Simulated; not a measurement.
# FeSc3C4, r2SCAN: a self-consistent calculation at fixed positions

Program: an electronic-structure code (development build), plane waves with its own PAW datasets. The cell is disordered. It was generated, and needn't be a real material.

## Input

Lengths are in Å, energies in eV and positions fractional. Keys for the starting density, mixing and convergence are left out.

```yaml
crystal:
  lattice:
    - [5.727376, -0.554961, -0.826389]
    - [-0.07564, 3.546449, 0.795815]
    - [0.121053, 0.347602, 4.891733]
  atoms:
    - { symbol: Fe, position: [0.795898, 0.681329, 0.85953] }
    - { symbol: Sc, position: [0.149498, 0.507284, 0.23041] }
    - { symbol: Sc, position: [0.190575, 0.17612, 0.798467] }
    - { symbol: Sc, position: [0.613152, 0.804685, 0.332549] }
    - { symbol: C, position: [0.454409, 0.763403, 0.826608] }
    - { symbol: C, position: [0.49927, 0.187918, 0.563806] }
    - { symbol: C, position: [0.999306, 0.901711, 0.45748] }
    - { symbol: C, position: [0.877141, 0.132408, 0.034629] }
kpoints:
  mp_grid: { grid: [3, 5, 4], shift: [0.5, 0.0, 0.5] }
magnetization:
  spin_polarized: false
scf:
  occupations: { method: fermi_dirac, width: 0.0308 }
  lower_state_search: "off"
hamiltonian:
  pseudopotentials: { kind: paw }
  xc: r2scan
basis:
  ecutwfc: 500
```

## Result

- Free energy: -11910.0314 eV per cell, -1488.7539 eV per atom (its zero depends on the PAW datasets)
- Energy extrapolated to zero smearing: -11910.0233 eV per cell
- Valence electrons: 65
- k-points at the start of the run: 30
- Spin: not polarised

Electrons near each atom are the smooth valence density's integral over a sphere (radii in Å: Fe 1.40, Sc 1.40, C 1.06). The spheres may overlap, only waves up to 11 Å⁻¹ are summed, and the values aren't ionic charges.

| Atom | Electrons |
|---|---|
| Fe 1 | 16.14 |
| Sc 2 | 9.95 |
| Sc 3 | 10.03 |
| Sc 4 | 9.93 |
| C 5 | 3.72 |
| C 6 | 3.70 |
| C 7 | 3.63 |
| C 8 | 3.77 |

Long-wave Fourier components of the smooth valence density, as its integral over the cell times exp(-iG·r), in electrons:

| h k l | d, Å | Re | Im |
|---|---|---|---|
| 1 0 0 | 5.730 | 5.15 | 5.35 |
| 0 0 1 | 4.681 | 6.62 | 5.55 |
| 1 0 -1 | 3.791 | 10.4 | 2.93 |
| 1 0 1 | 3.480 | 3.46 | 5.23 |
| 0 1 0 | 3.460 | -1.37 | 11.5 |
| 0 1 1 | 3.238 | -3.52 | 5.50 |
| 1 -1 0 | 3.125 | 13.8 | 3.87 |
| 1 -1 -1 | 3.047 | -11.5 | -13.8 |
| 2 0 0 | 2.865 | -8.27 | -6.51 |
| 1 1 0 | 2.822 | -19.8 | -2.98 |
| 1 1 1 | 2.636 | 4.21 | -9.11 |
| 2 0 -1 | 2.545 | 1.26 | 14.7 |
| 0 1 -1 | 2.477 | -5.33 | -0.21 |
| 2 0 1 | 2.354 | -19.7 | -1.19 |

This state isn't known to be the ground state.
